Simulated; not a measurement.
# TlS2Ta, Hartree-Fock: a self-consistent calculation at fixed positions

Program: an electronic-structure code (development build), plane waves with its own PAW datasets. The cell is a known structure type with other elements put in, at an estimated volume. It was generated, and needn't be a real material.

## Input

Lengths are in Å, energies in eV and positions fractional. Keys for the starting density, mixing and convergence are left out.

```yaml
crystal:
  lattice:
    - [1.851989, 3.207738, 0.0]
    - [-1.851989, 3.207738, 0.0]
    - [0.0, -2.138492, 7.265618]
  atoms:
    - { symbol: Tl, position: [0.0, 0.0, 0.0] }
    - { symbol: S, position: [0.142, 0.142, 0.426] }
    - { symbol: S, position: [0.26, 0.26, 0.78] }
    - { symbol: Ta, position: [0.858, 0.858, 0.574] }
kpoints:
  mp_grid: { grid: [3, 3, 2], shift: [0, 0, 0] }
magnetization:
  spin_polarized: false
scf:
  occupations: { method: gaussian, width: 0.0541 }
hamiltonian:
  pseudopotentials: { kind: paw }
  xc: hf
basis:
  ecutwfc: 420
```

## Result

The hybrid ran on the mesh above. Its free energy and density were then corrected to a 6×6×3 mesh, by adding the change that a PBE run showed between the two meshes.

- Free energy: -22891.8107 eV per cell, -5722.9527 eV per atom (its zero depends on the PAW datasets)
- Valence electrons: 38
- k-points at the start of the run: 8
- Spin: not polarised

Electrons near each atom are the smooth valence density's integral over a sphere (radii in Å: Tl 1.40, S 1.32, Ta 1.40). The spheres may overlap, only waves up to 11 Å⁻¹ are summed, and the values aren't ionic charges.

| Atom | Electrons |
|---|---|
| Tl 1 | 11.36 |
| S 2 | 5.78 |
| S 3 | 5.70 |
| Ta 4 | 11.15 |

Long-wave Fourier components of the smooth valence density, as its integral over the cell times exp(-iG·r), in electrons:

| h k l | d, Å | Re | Im |
|---|---|---|---|
| 0 0 1 | 7.266 | -2.35 | 7.75 |
| 0 0 2 | 3.633 | 11.7 | -2.31 |
| 0 1 0 | 3.174 | 13.4 | 0.12 |
| 1 1 -1 | 3.174 | 13.4 | -0.14 |
| 1 0 0 | 3.174 | 13.4 | 0.12 |
| 0 1 -1 | 3.077 | 2.39 | -4.10 |
| 1 1 0 | 3.077 | 2.39 | 4.10 |
| 1 0 -1 | 3.077 | 2.39 | -4.10 |
| 0 1 1 | 2.764 | 1.25 | -2.12 |
| 1 1 -2 | 2.764 | 1.24 | 2.13 |
| 1 0 1 | 2.764 | 1.25 | -2.12 |
| 0 1 -2 | 2.584 | 3.40 | 5.03 |
| 1 1 1 | 2.584 | 3.38 | -5.04 |
| 1 0 -2 | 2.584 | 3.40 | 5.03 |

This state isn't known to be the ground state.
